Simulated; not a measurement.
# Ca2Si4Ir4, a composed functional: a self-consistent calculation at fixed positions

Program: an electronic-structure code (development build), plane waves with its own PAW datasets. The cell is a known structure type with other elements put in, at an estimated volume. It was generated, and needn't be a real material.

## Input

Lengths are in Å, energies in eV and positions fractional. Keys for the starting density, mixing and convergence are left out.

```yaml
crystal:
  lattice:
    - [0.0, 4.898192, 3.139239]
    - [0.0, -4.898192, 3.139239]
    - [5.58521, 0.0, -3.139239]
  atoms:
    - { symbol: Ca, position: [0.0, 0.0, 0.0] }
    - { symbol: Ca, position: [0.75, 0.25, 0.5] }
    - { symbol: Si, position: [0.323, 0.677, 0.0] }
    - { symbol: Si, position: [0.677, 0.323, 0.0] }
    - { symbol: Si, position: [0.427, 0.573, 0.5] }
    - { symbol: Si, position: [0.073, 0.927, 0.5] }
    - { symbol: Ir, position: [0.3698, 0.3698, 0.7396] }
    - { symbol: Ir, position: [0.6302, 0.6302, 0.2604] }
    - { symbol: Ir, position: [0.3802, 0.8802, 0.7604] }
    - { symbol: Ir, position: [0.1198, 0.6198, 0.2396] }
kpoints:
  mp_grid: { grid: [4, 4, 3], shift: [0.5, 0.5, 0.5] }
magnetization:
  spin_polarized: false
scf:
  occupations: { method: fermi_dirac }
  lower_state_search: "off"
hamiltonian:
  pseudopotentials: { kind: paw }
  xc: { exchange: { rpw86: 0.17, pbe: 0.83 }, correlation: pbe }
basis:
  ecutwfc: 420
```

## Result

- Free energy: -53990.5716 eV per cell, -5399.0572 eV per atom (its zero depends on the PAW datasets)
- Energy extrapolated to zero smearing: -53990.5084 eV per cell
- Valence electrons: 104
- k-points at the start of the run: 16
- Spin: not polarised

Electrons near each atom are the smooth valence density's integral over a sphere (radii in Å: Ca 1.40, Si 1.40, Ir 1.40). The spheres may overlap, only waves up to 11 Å⁻¹ are summed, and the values aren't ionic charges.

| Atom | Electrons |
|---|---|
| Ca 1 | 8.45 |
| Ca 2 | 8.45 |
| Si 3 | 4.74 |
| Si 4 | 4.74 |
| Si 5 | 4.74 |
| Si 6 | 4.74 |
| Ir 7 | 16.66 |
| Ir 8 | 16.66 |
| Ir 9 | 16.66 |
| Ir 10 | 16.66 |

Long-wave Fourier components of the smooth valence density, as its integral over the cell times exp(-iG·r), in electrons:

| h k l | d, Å | Re | Im |
|---|---|---|---|
| 0 1 0 | 4.778 | -13.2 | 13.2 |
| 0 1 -1 | 4.778 | -13.2 | -13.2 |
| 1 0 0 | 4.778 | -13.2 | -13.2 |
| 1 0 -1 | 4.778 | -13.2 | 13.2 |
| 1 -1 1 | 3.683 | 5.57 | 0.00 |
| 1 -1 -1 | 3.683 | 5.57 | 0.00 |
| 0 1 1 | 3.044 | 20.4 | 20.4 |
| 0 1 -2 | 3.044 | 20.4 | -20.4 |
| 1 0 1 | 3.044 | 20.4 | -20.4 |
| 1 0 -2 | 3.044 | 20.4 | 20.4 |
| 1 -2 0 | 2.804 | -5.79 | 5.79 |
| 1 -2 1 | 2.804 | -5.78 | -5.78 |
| 2 -1 0 | 2.804 | -5.79 | 5.79 |
| 2 -1 -1 | 2.804 | -5.78 | -5.78 |

This state isn't known to be the ground state.
